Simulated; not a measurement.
# In4Ca2As4, HSE06: a self-consistent calculation at fixed positions

Program: an electronic-structure code (development build), plane waves with its own PAW datasets. The cell is a crystal's, with a point defect. It was generated, and needn't be a real material.

## Input

Lengths are in Å, energies in eV and positions fractional. Keys for the starting density, mixing and convergence are left out.

```yaml
crystal:
  lattice:
    - [4.03587, -0.000855, 0.000388]
    - [-2.018676, 3.502324, -0.000886]
    - [0.001658, -0.003414, 17.278504]
  atoms:
    - { symbol: In, position: [0.358838, 0.69676, 0.174981] }
    - { symbol: In, position: [0.65927, 0.299011, 0.674001] }
    - { symbol: In, position: [0.380445, 0.668557, 0.341496] }
    - { symbol: Ca, position: [0.692379, 0.338996, 0.82957] }
    - { symbol: As, position: [0.341496, 0.711482, 0.611866] }
    - { symbol: As, position: [0.63795, 0.339948, 0.105501] }
    - { symbol: As, position: [0.362757, 0.592823, 0.910968] }
    - { symbol: As, position: [0.673385, 0.325502, 0.406287] }
    - { symbol: In, position: [0.968753, 0.057915, 0.997309] }
    - { symbol: Ca, position: [0.038531, 0.007411, 0.498107] }
kpoints:
  mp_grid: { grid: [3, 3, 1], shift: [0, 0, 0] }
magnetization:
  spin_polarized: false
scf:
  occupations: { method: fermi_dirac, width: 0.147 }
hamiltonian:
  pseudopotentials: { kind: paw }
  xc: hse06
basis:
  ecutwfc: 420
```

## Result

The hybrid ran on the mesh above. Its free energy and density were then corrected to a 5×5×1 mesh, by adding the change that a PBE run showed between the two meshes.

- Free energy: -45473.3246 eV per cell, -4547.3325 eV per atom (its zero depends on the PAW datasets)
- Valence electrons: 132
- k-points at the start of the run: 5
- Spin: not polarised

Electrons near each atom are the smooth valence density's integral over a sphere (radii in Å: In 1.40, Ca 1.40, As 1.40). The spheres may overlap, only waves up to 11 Å⁻¹ are summed, and the values aren't ionic charges.

| Atom | Electrons |
|---|---|
| In 1 | 11.52 |
| In 2 | 11.75 |
| In 3 | 11.58 |
| Ca 4 | 8.68 |
| As 5 | 14.35 |
| As 6 | 14.23 |
| As 7 | 14.42 |
| As 8 | 14.39 |
| In 9 | 11.43 |
| Ca 10 | 8.53 |

Long-wave Fourier components of the smooth valence density, as the integral over the cell of the density times exp(-iG·r), in electrons:

| h k l | d, Å | Re | Im |
|---|---|---|---|
| 0 0 1 | 17.279 | 1.26 | -1.96 |
| 0 0 2 | 8.639 | 14.7 | -2.23 |
| 0 0 3 | 5.760 | 8.02 | -2.22 |
| 0 0 4 | 4.320 | -37.2 | 14.3 |
| 0 1 0 | 3.502 | -21.9 | -3.67 |
| 1 -1 0 | 3.498 | -18.5 | 6.60 |
| 1 0 0 | 3.496 | -29.8 | 1.31 |
| 0 0 5 | 3.456 | 3.31 | 2.72 |
| 0 1 -1 | 3.432 | -7.87 | -4.65 |
| 0 1 1 | 3.432 | -0.27 | -3.56 |
| 1 -1 1 | 3.428 | 11.3 | 6.40 |
| 1 -1 -1 | 3.428 | 9.50 | 8.43 |
| 1 0 -1 | 3.427 | 2.43 | -2.24 |
| 1 0 1 | 3.427 | 0.11 | 4.69 |

This state isn't known to be the ground state.
